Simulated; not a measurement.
# CdLu3N, PBE: a self-consistent calculation at fixed positions

Program: an electronic-structure code (development build), plane waves with its own PAW datasets. The cell is a known structure type with other elements put in, then strained and with its atoms displaced. It was generated, and needn't be a real material.

## Input

Lengths are in Å, energies in eV and positions fractional. Keys for the starting density, mixing and convergence are left out.

```yaml
crystal:
  lattice:
    - [4.618974, 0.060134, 0.003868]
    - [0.060134, 4.681786, -0.004014]
    - [0.003868, -0.004014, 4.772192]
  atoms:
    - { symbol: Cd, position: [0.017573, 0.029016, 0.010336] }
    - { symbol: Lu, position: [0.481469, 0.480751, 0.991243] }
    - { symbol: Lu, position: [0.039176, 0.470594, 0.458293] }
    - { symbol: Lu, position: [0.50392, 0.007877, 0.521377] }
    - { symbol: "N", position: [0.469373, 0.496816, 0.47928] }
kpoints:
  mp_grid: { grid: [4, 4, 4], shift: [0.0, 0.5, 0.0] }
magnetization:
  spin_polarized: false
scf:
  occupations: { method: fermi_dirac }
  lower_state_search: "off"
hamiltonian:
  pseudopotentials: { kind: paw }
  xc: pbe
basis:
  ecutwfc: 420
```

## Result

- Free energy: -52839.0799 eV per cell, -10567.8160 eV per atom (its zero depends on the PAW datasets)
- Energy extrapolated to zero smearing: -52839.0463 eV per cell
- Valence electrons: 100
- k-points at the start of the run: 32
- Spin: not polarised

Electrons near each atom are the smooth valence density's integral over a sphere (radii in Å: Cd 1.40, Lu 1.40, N 1.02). The spheres may overlap, only waves up to 11 Å⁻¹ are summed, and the values aren't ionic charges.

| Atom | Electrons |
|---|---|
| Cd 1 | 18.89 |
| Lu 2 | 22.96 |
| Lu 3 | 23.22 |
| Lu 4 | 22.97 |
| N 5 | 4.99 |

Long-wave Fourier components of the smooth valence density, as its integral over the cell times exp(-iG·r), in electrons:

| h k l | d, Å | Re | Im |
|---|---|---|---|
| 0 0 1 | 4.772 | -7.55 | -3.15 |
| 0 1 0 | 4.681 | -8.18 | -10.6 |
| 1 0 0 | 4.618 | -8.81 | -9.71 |
| 0 1 -1 | 3.345 | -0.04 | -6.24 |
| 0 1 1 | 3.339 | -1.68 | 5.04 |
| 1 1 0 | 3.331 | -1.22 | 3.41 |
| 1 0 1 | 3.321 | -0.44 | -7.51 |
| 1 0 -1 | 3.316 | 2.12 | 9.30 |
| 1 -1 0 | 3.246 | 1.46 | 8.63 |
| 1 1 -1 | 2.731 | 56.4 | -4.36 |
| 1 1 1 | 2.731 | 55.9 | -0.95 |
| 1 -1 1 | 2.687 | 57.0 | -4.52 |
| 1 -1 -1 | 2.681 | 53.1 | -7.10 |
| 0 0 2 | 2.386 | 55.3 | 4.37 |

This state isn't known to be the ground state.
